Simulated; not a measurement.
# Ba2As4Sn4, PBE: a self-consistent calculation at fixed positions

Program: an electronic-structure code (development build), plane waves with its own PAW datasets. The cell is a known structure type with other elements put in, at an estimated volume. It was generated, and needn't be a real material.

## Input

Lengths are in Å, energies in eV and positions fractional. Keys for the starting density, mixing and convergence are left out.

```yaml
crystal:
  lattice:
    - [4.791285, 0.0, 0.0]
    - [0.0, 4.791285, 0.0]
    - [0.0, 0.0, 11.207818]
  atoms:
    - { symbol: Ba, position: [0.25, 0.25, 0.74427] }
    - { symbol: Ba, position: [0.75, 0.75, 0.25573] }
    - { symbol: As, position: [0.25, 0.25, 0.13212] }
    - { symbol: As, position: [0.75, 0.75, 0.86788] }
    - { symbol: As, position: [0.75, 0.25, 0.5] }
    - { symbol: As, position: [0.25, 0.75, 0.5] }
    - { symbol: Sn, position: [0.25, 0.25, 0.3756] }
    - { symbol: Sn, position: [0.75, 0.75, 0.6244] }
    - { symbol: Sn, position: [0.75, 0.25, 0.0] }
    - { symbol: Sn, position: [0.25, 0.75, 0.0] }
kpoints:
  mp_grid: { grid: [4, 4, 2], shift: [0.5, 0.5, 0.5] }
magnetization:
  spin_polarized: false
scf:
  occupations: { method: cold, width: 0.0141 }
  lower_state_search: "off"
hamiltonian:
  pseudopotentials: { kind: paw }
  xc: pbe
basis:
  ecutwfc: 420
```

## Result

- Free energy: -55422.6070 eV per cell, -5542.2607 eV per atom (its zero depends on the PAW datasets)
- Energy extrapolated to zero smearing: -55422.6072 eV per cell
- Valence electrons: 136
- k-points at the start of the run: 3
- Spin: not polarised

Electrons near each atom are the smooth valence density's integral over a sphere (radii in Å: Ba 1.40, As 1.40, Sn 1.40). The spheres may overlap, only waves up to 11 Å⁻¹ are summed, and the values aren't ionic charges.

| Atom | Electrons |
|---|---|
| Ba 1 | 7.39 |
| Ba 2 | 7.39 |
| As 3 | 14.07 |
| As 4 | 14.07 |
| As 5 | 14.06 |
| As 6 | 14.06 |
| Sn 7 | 12.36 |
| Sn 8 | 12.36 |
| Sn 9 | 12.28 |
| Sn 10 | 12.28 |

Long-wave Fourier components of the smooth valence density, as its integral over the cell times exp(-iG·r), in electrons:

| h k l | d, Å | Re | Im |
|---|---|---|---|
| 0 0 1 | 11.208 | -2.35 | 0.00 |
| 0 0 2 | 5.604 | 33.6 | 0.00 |
| 0 1 1 | 4.406 | -21.5 | 0.00 |
| 0 1 -1 | 4.406 | 21.5 | 0.00 |
| 1 0 1 | 4.406 | -21.5 | 0.00 |
| 1 0 -1 | 4.406 | 21.5 | 0.00 |
| 0 0 3 | 3.736 | -7.38 | 0.00 |
| 0 1 2 | 3.642 | -4.18 | 0.00 |
| 0 1 -2 | 3.642 | 4.18 | 0.00 |
| 1 0 2 | 3.642 | -4.18 | 0.00 |
| 1 0 -2 | 3.642 | 4.18 | 0.00 |
| 1 1 0 | 3.388 | -8.24 | 0.00 |
| 1 -1 0 | 3.388 | 8.24 | 0.00 |
| 1 1 1 | 3.243 | -5.41 | 0.00 |

This state isn't known to be the ground state.
